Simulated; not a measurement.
# K4P4Na2In2, r2SCAN with spin-orbit coupling: a self-consistent calculation at fixed positions

Program: an electronic-structure code (development build), plane waves with its own PAW datasets. The cell matches entry 8104515 of the Crystallography Open Database, at 1.020 times its volume per atom.

## Input

Lengths are in Å, energies in eV and positions fractional. Keys for the starting density, mixing and convergence are left out.

```yaml
crystal:
  lattice:
    - [0.0, 0.0, 6.669857]
    - [6.691597, 0.0, 0.0]
    - [3.345798, 7.495877, -3.334928]
  atoms:
    - { symbol: K, position: [0.82266, 0.41528, 0.64532] }
    - { symbol: K, position: [0.17734, 0.58472, 0.35468] }
    - { symbol: K, position: [0.67734, 0.0606, 0.35468] }
    - { symbol: K, position: [0.32266, 0.9394, 0.64532] }
    - { symbol: P, position: [0.59868, 0.6155, 0.19736] }
    - { symbol: P, position: [0.40132, 0.3845, 0.80264] }
    - { symbol: P, position: [0.90132, 0.81286, 0.80264] }
    - { symbol: P, position: [0.09868, 0.18714, 0.19736] }
    - { symbol: Na, position: [0.25, 0.0, 0.0] }
    - { symbol: Na, position: [0.75, 0.0, 0.0] }
    - { symbol: In, position: [0.75, 0.5, 0.0] }
    - { symbol: In, position: [0.25, 0.5, 0.0] }
kpoints:
  mp_grid: { grid: [3, 3, 3], shift: [0.0, 0.0, 0.5] }
magnetization:
  noncollinear: true
  spin_orbit: true
scf:
  occupations: { method: fermi_dirac }
hamiltonian:
  pseudopotentials: { kind: paw_fr }
  xc: r2scan
basis:
  ecutwfc: 500
```

## Result

- Free energy: -23392.1183 eV per cell, -1949.3432 eV per atom (its zero depends on the PAW datasets)
- Energy extrapolated to zero smearing: -23392.1182 eV per cell
- Valence electrons: 100
- k-points at the start of the run: 27 (the crystal's symmetry wasn't imposed)
- Spin: spinor wavefunctions, with every site's spin moment under 0.01 μB

Electrons near each atom are the smooth valence density's integral over a sphere (radii in Å: K 1.40, P 1.39, Na 1.40, In 1.40). The spheres may overlap, only waves up to 11 Å⁻¹ are summed, and the values aren't ionic charges.

| Atom | Electrons |
|---|---|
| K 1 | 7.83 |
| K 2 | 7.83 |
| K 3 | 7.83 |
| K 4 | 7.83 |
| P 5 | 4.41 |
| P 6 | 4.41 |
| P 7 | 4.41 |
| P 8 | 4.41 |
| Na 9 | 8.33 |
| Na 10 | 8.33 |
| In 11 | 11.48 |
| In 12 | 11.48 |

Long-wave Fourier components of the smooth valence density, as its integral over the cell times exp(-iG·r), in electrons:

| h k l | d, Å | Re | Im |
|---|---|---|---|
| 0 0 1 | 7.496 | 26.6 | 0.00 |
| 0 1 0 | 6.111 | -7.96 | 0.00 |
| 0 1 1 | 6.111 | -7.96 | 0.00 |
| 0 1 -1 | 4.004 | -4.57 | 0.00 |
| 0 1 2 | 4.004 | -4.57 | 0.00 |
| 1 -1 0 | 3.997 | -8.43 | 0.00 |
| 1 1 1 | 3.997 | 8.43 | 0.00 |
| 1 1 -1 | 3.997 | -8.43 | 0.00 |
| 1 -1 -2 | 3.997 | 8.43 | 0.00 |
| 0 0 2 | 3.748 | 17.4 | 0.00 |
| 0 2 1 | 3.346 | 0.37 | 0.00 |
| 2 0 -1 | 3.335 | 1.05 | 0.00 |
| 0 2 0 | 3.055 | 38.9 | 0.00 |
| 0 2 2 | 3.055 | 38.9 | 0.00 |

This state isn't known to be the ground state.
